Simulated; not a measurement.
# Mg4Si4Ce2, PBE: a self-consistent calculation at fixed positions

Program: an electronic-structure code (development build), plane waves with its own PAW datasets. The cell is strained, with displaced atoms. It was generated, and needn't be a real material.

## Input

Lengths are in Å, energies in eV and positions fractional. Keys for the starting density, mixing and convergence are left out.

```yaml
crystal:
  lattice:
    - [8.499671, -0.035923, 0.002952]
    - [-0.017962, 4.213735, 0.005592]
    - [0.002002, 0.007585, 5.761435]
  atoms:
    - { symbol: Mg, position: [0.011024, 0.493374, 0.510274] }
    - { symbol: Mg, position: [0.493546, 0.497605, 0.505276] }
    - { symbol: Mg, position: [0.248974, 0.997506, 0.49877] }
    - { symbol: Mg, position: [0.747485, 0.00026, 0.494985] }
    - { symbol: Si, position: [0.256393, 0.491917, 0.235936] }
    - { symbol: Si, position: [0.750885, 0.5047, 0.244897] }
    - { symbol: Si, position: [0.252708, 0.495157, 0.75969] }
    - { symbol: Si, position: [0.753586, 0.483255, 0.752428] }
    - { symbol: Ce, position: [0.997018, 0.99487, 0.995886] }
    - { symbol: Ce, position: [0.496649, 0.994218, 0.00905] }
kpoints:
  mp_grid: { grid: [2, 4, 3], shift: [0.5, 0.0, 0.0] }
magnetization:
  spin_polarized: false
scf:
  occupations: { method: fermi_dirac }
  lower_state_search: "off"
hamiltonian:
  pseudopotentials: { kind: paw }
  xc: pbe
basis:
  ecutwfc: 420
```

## Result

- Free energy: -23392.4624 eV per cell, -2339.2462 eV per atom (its zero depends on the PAW datasets)
- Energy extrapolated to zero smearing: -23392.2215 eV per cell
- Valence electrons: 80
- k-points at the start of the run: 12
- Spin: not polarised

Electrons near each atom are the smooth valence density's integral over a sphere (radii in Å: Mg 1.40, Si 1.40, Ce 1.40). The spheres may overlap, only waves up to 11 Å⁻¹ are summed, and the values aren't ionic charges.

| Atom | Electrons |
|---|---|
| Mg 1 | 9.23 |
| Mg 2 | 9.25 |
| Mg 3 | 9.26 |
| Mg 4 | 9.27 |
| Si 5 | 3.36 |
| Si 6 | 3.32 |
| Si 7 | 3.39 |
| Si 8 | 3.33 |
| Ce 9 | 9.25 |
| Ce 10 | 9.26 |

Long-wave Fourier components of the smooth valence density, as its integral over the cell times exp(-iG·r), in electrons:

| h k l | d, Å | Re | Im |
|---|---|---|---|
| 1 0 0 | 8.499 | -0.20 | -1.06 |
| 0 0 1 | 5.761 | -16.9 | 0.25 |
| 1 0 1 | 4.771 | 0.35 | 1.71 |
| 1 0 -1 | 4.767 | -0.14 | -0.38 |
| 2 0 0 | 4.250 | 5.40 | 0.13 |
| 0 1 0 | 4.214 | 5.54 | -0.21 |
| 1 -1 0 | 3.788 | -0.10 | 1.09 |
| 1 1 0 | 3.763 | 0.10 | 0.62 |
| 2 0 1 | 3.421 | 11.0 | 2.07 |
| 2 0 -1 | 3.419 | 10.8 | 0.38 |
| 0 1 1 | 3.405 | 11.0 | -0.51 |
| 0 1 -1 | 3.397 | 10.5 | 1.89 |
| 1 -1 -1 | 3.168 | 0.06 | -0.79 |
| 1 -1 1 | 3.162 | 0.26 | -0.93 |

This state isn't known to be the ground state.
